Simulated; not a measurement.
# Ge2Cl5Rb2, HSE06: a self-consistent calculation at fixed positions

Program: an electronic-structure code (development build), plane waves with its own PAW datasets. The cell is a crystal's, with a point defect. It was generated, and needn't be a real material.

## Input

Lengths are in Å, energies in eV and positions fractional. Keys for the starting density, mixing and convergence are left out.

```yaml
crystal:
  lattice:
    - [7.977308, -0.135045, -8.4e-05]
    - [-0.117344, 7.10312, -0.017651]
    - [-1.629624, 0.013432, 5.607887]
  atoms:
    - { symbol: Ge, position: [0.125536, 0.238404, 0.051337] }
    - { symbol: Ge, position: [0.866256, 0.751017, 0.930865] }
    - { symbol: Cl, position: [0.096472, 0.24574, 0.684317] }
    - { symbol: Cl, position: [0.878933, 0.745213, 0.293877] }
    - { symbol: Cl, position: [0.317091, 0.000678, 0.183512] }
    - { symbol: Cl, position: [0.681571, 0.014198, 0.801429] }
    - { symbol: Cl, position: [0.341249, 0.495293, 0.193042] }
    - { symbol: Rb, position: [0.716613, 0.25023, 0.325199] }
    - { symbol: Rb, position: [0.29025, 0.743211, 0.684976] }
kpoints:
  mp_grid: { grid: [1, 2, 2], shift: [0, 0, 0] }
magnetization:
  spin_polarized: false
scf:
  occupations: { method: gaussian, width: 0.0198 }
hamiltonian:
  pseudopotentials: { kind: paw }
  xc: hse06
basis:
  ecutwfc: 420
```

## Result

The hybrid ran on the mesh above. Its free energy and density were then corrected to a 3×3×3 mesh, by adding the change that a PBE run showed between the two meshes.

- Free energy: -20541.6208 eV per cell, -2282.4023 eV per atom (its zero depends on the PAW datasets)
- Valence electrons: 81
- k-points at the start of the run: 4
- Spin: not polarised

Electrons near each atom are the smooth valence density's integral over a sphere (radii in Å: Ge 1.40, Cl 1.28, Rb 1.40). The spheres may overlap, only waves up to 11 Å⁻¹ are summed, and the values aren't ionic charges.

| Atom | Electrons |
|---|---|
| Ge 1 | 12.95 |
| Ge 2 | 12.87 |
| Cl 3 | 6.35 |
| Cl 4 | 6.33 |
| Cl 5 | 6.25 |
| Cl 6 | 6.23 |
| Cl 7 | 6.23 |
| Rb 8 | 7.44 |
| Rb 9 | 7.43 |

Long-wave Fourier components of the smooth valence density, as its integral over the cell times exp(-iG·r), in electrons:

| h k l | d, Å | Re | Im |
|---|---|---|---|
| 1 0 0 | 7.657 | 15.3 | -4.01 |
| 0 1 0 | 7.100 | 6.92 | -0.65 |
| 0 0 1 | 5.608 | 19.2 | -4.05 |
| 1 -1 0 | 5.295 | 10.4 | 5.13 |
| 1 0 -1 | 5.281 | 13.2 | -5.73 |
| 1 1 0 | 5.122 | -12.1 | 3.28 |
| 0 1 -1 | 4.412 | 12.2 | -4.40 |
| 0 1 1 | 4.390 | -6.55 | 5.24 |
| 1 -1 -1 | 4.275 | 26.6 | 3.30 |
| 1 1 -1 | 4.201 | -16.4 | 2.88 |
| 1 0 1 | 4.021 | 7.74 | 1.16 |
| 2 0 0 | 3.829 | -16.9 | 4.87 |
| 2 0 -1 | 3.675 | -6.60 | -0.74 |
| 0 2 0 | 3.550 | -26.4 | -2.91 |

This state isn't known to be the ground state.
